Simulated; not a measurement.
# Hg2I4, PBE: a self-consistent calculation at fixed positions

Program: an electronic-structure code (development build), plane waves with its own PAW datasets. The cell matches entry 9014434 of the Crystallography Open Database, at 0.993 times its volume per atom.

## Input

Lengths are in Å, energies in eV and positions fractional. Keys for the starting density, mixing and convergence are left out.

```yaml
crystal:
  lattice:
    - [4.349195, 0.0, 0.0]
    - [0.0, 4.349195, 0.0]
    - [0.0, 0.0, 12.291291]
  atoms:
    - { symbol: Hg, position: [0.25, 0.75, 0.25] }
    - { symbol: Hg, position: [0.75, 0.25, 0.75] }
    - { symbol: I, position: [0.25, 0.25, 0.3912] }
    - { symbol: I, position: [0.25, 0.25, 0.8912] }
    - { symbol: I, position: [0.75, 0.75, 0.6088] }
    - { symbol: I, position: [0.75, 0.75, 0.1088] }
kpoints:
  mp_grid: { grid: [4, 4, 2], shift: [0.5, 0.5, 0.5] }
magnetization:
  spin_polarized: false
scf:
  occupations: { method: fermi_dirac }
  lower_state_search: "off"
hamiltonian:
  pseudopotentials: { kind: paw }
  xc: pbe
basis:
  ecutwfc: 420
```

## Result

- Free energy: -57680.2025 eV per cell, -9613.3671 eV per atom (its zero depends on the PAW datasets)
- Energy extrapolated to zero smearing: -57680.2025 eV per cell
- Valence electrons: 108
- k-points at the start of the run: 3
- Spin: not polarised

Electrons near each atom are the smooth valence density's integral over a sphere (radii in Å: Hg 1.40, I 1.40). The spheres may overlap, only waves up to 11 Å⁻¹ are summed, and the values aren't ionic charges.

| Atom | Electrons |
|---|---|
| Hg 1 | 18.58 |
| Hg 2 | 18.58 |
| I 3 | 15.09 |
| I 4 | 15.09 |
| I 5 | 15.09 |
| I 6 | 15.09 |

Long-wave Fourier components of the smooth valence density, as its integral over the cell times exp(-iG·r), in electrons:

| h k l | d, Å | Re | Im |
|---|---|---|---|
| 0 0 2 | 6.146 | -23.2 | 0.00 |
| 0 1 1 | 4.100 | 30.3 | 0.00 |
| 0 1 -1 | 4.100 | -30.3 | 0.00 |
| 1 0 1 | 4.100 | -30.3 | 0.00 |
| 1 0 -1 | 4.100 | 30.3 | 0.00 |
| 0 1 2 | 3.550 | 45.1 | 0.00 |
| 0 1 -2 | 3.550 | -45.1 | 0.00 |
| 1 0 2 | 3.550 | 45.1 | 0.00 |
| 1 0 -2 | 3.550 | -45.1 | 0.00 |
| 1 1 0 | 3.075 | -15.7 | 0.00 |
| 1 -1 0 | 3.075 | 15.7 | 0.00 |
| 0 0 4 | 3.073 | -12.6 | 0.00 |
| 0 1 3 | 2.982 | -25.0 | 0.00 |
| 0 1 -3 | 2.982 | 25.0 | 0.00 |

This state isn't known to be the ground state.
